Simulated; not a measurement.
# Mg2In2, r2SCAN: a self-consistent calculation at fixed positions

Program: an electronic-structure code (development build), plane waves with its own PAW datasets. The cell matches entry 1538230 of the Crystallography Open Database, at 1.022 times its volume per atom.

## Input

Lengths are in Å, energies in eV and positions fractional. Keys for the starting density, mixing and convergence are left out.

```yaml
crystal:
  lattice:
    - [4.612526, 0.0, 0.0]
    - [0.0, 4.612526, 0.0]
    - [0.0, 0.0, 4.423191]
  atoms:
    - { symbol: Mg, position: [0.0, 0.5, 0.5] }
    - { symbol: Mg, position: [0.5, 0.0, 0.5] }
    - { symbol: In, position: [0.0, 0.0, 0.0] }
    - { symbol: In, position: [0.5, 0.5, 0.0] }
kpoints:
  mp_grid: { grid: [4, 4, 4], shift: [0.5, 0.5, 0.5] }
magnetization:
  spin_polarized: false
scf:
  occupations: { method: cold, width: 0.0807 }
  lower_state_search: "off"
hamiltonian:
  pseudopotentials: { kind: paw }
  xc: r2scan
basis:
  ecutwfc: 500
```

## Result

- Free energy: -15076.9769 eV per cell, -3769.2442 eV per atom (its zero depends on the PAW datasets)
- Energy extrapolated to zero smearing: -15076.9757 eV per cell
- Valence electrons: 46
- k-points at the start of the run: 6
- Spin: not polarised

Electrons near each atom are the smooth valence density's integral over a sphere (radii in Å: Mg 1.40, In 1.40). The spheres may overlap, only waves up to 11 Å⁻¹ are summed, and the values aren't ionic charges.

| Atom | Electrons |
|---|---|
| Mg 1 | 8.82 |
| Mg 2 | 8.82 |
| In 3 | 11.44 |
| In 4 | 11.44 |

Long-wave Fourier components of the smooth valence density, as its integral over the cell times exp(-iG·r), in electrons:

| h k l | d, Å | Re | Im |
|---|---|---|---|
| 0 0 1 | 4.423 | 3.29 | 0.00 |
| 1 1 0 | 3.261 | 1.65 | 0.00 |
| 1 -1 0 | 3.261 | 1.65 | 0.00 |
| 1 1 1 | 2.625 | 26.4 | 0.00 |
| 1 1 -1 | 2.625 | 26.4 | 0.00 |
| 1 -1 1 | 2.625 | 26.4 | 0.00 |
| 1 -1 -1 | 2.625 | 26.4 | 0.00 |
| 0 2 0 | 2.306 | 23.9 | 0.00 |
| 2 0 0 | 2.306 | 23.9 | 0.00 |
| 0 0 2 | 2.212 | 23.0 | 0.00 |
| 0 2 1 | 2.045 | -1.92 | 0.00 |
| 0 2 -1 | 2.045 | -1.92 | 0.00 |
| 2 0 1 | 2.045 | -1.92 | 0.00 |
| 2 0 -1 | 2.045 | -1.92 | 0.00 |

This state isn't known to be the ground state.
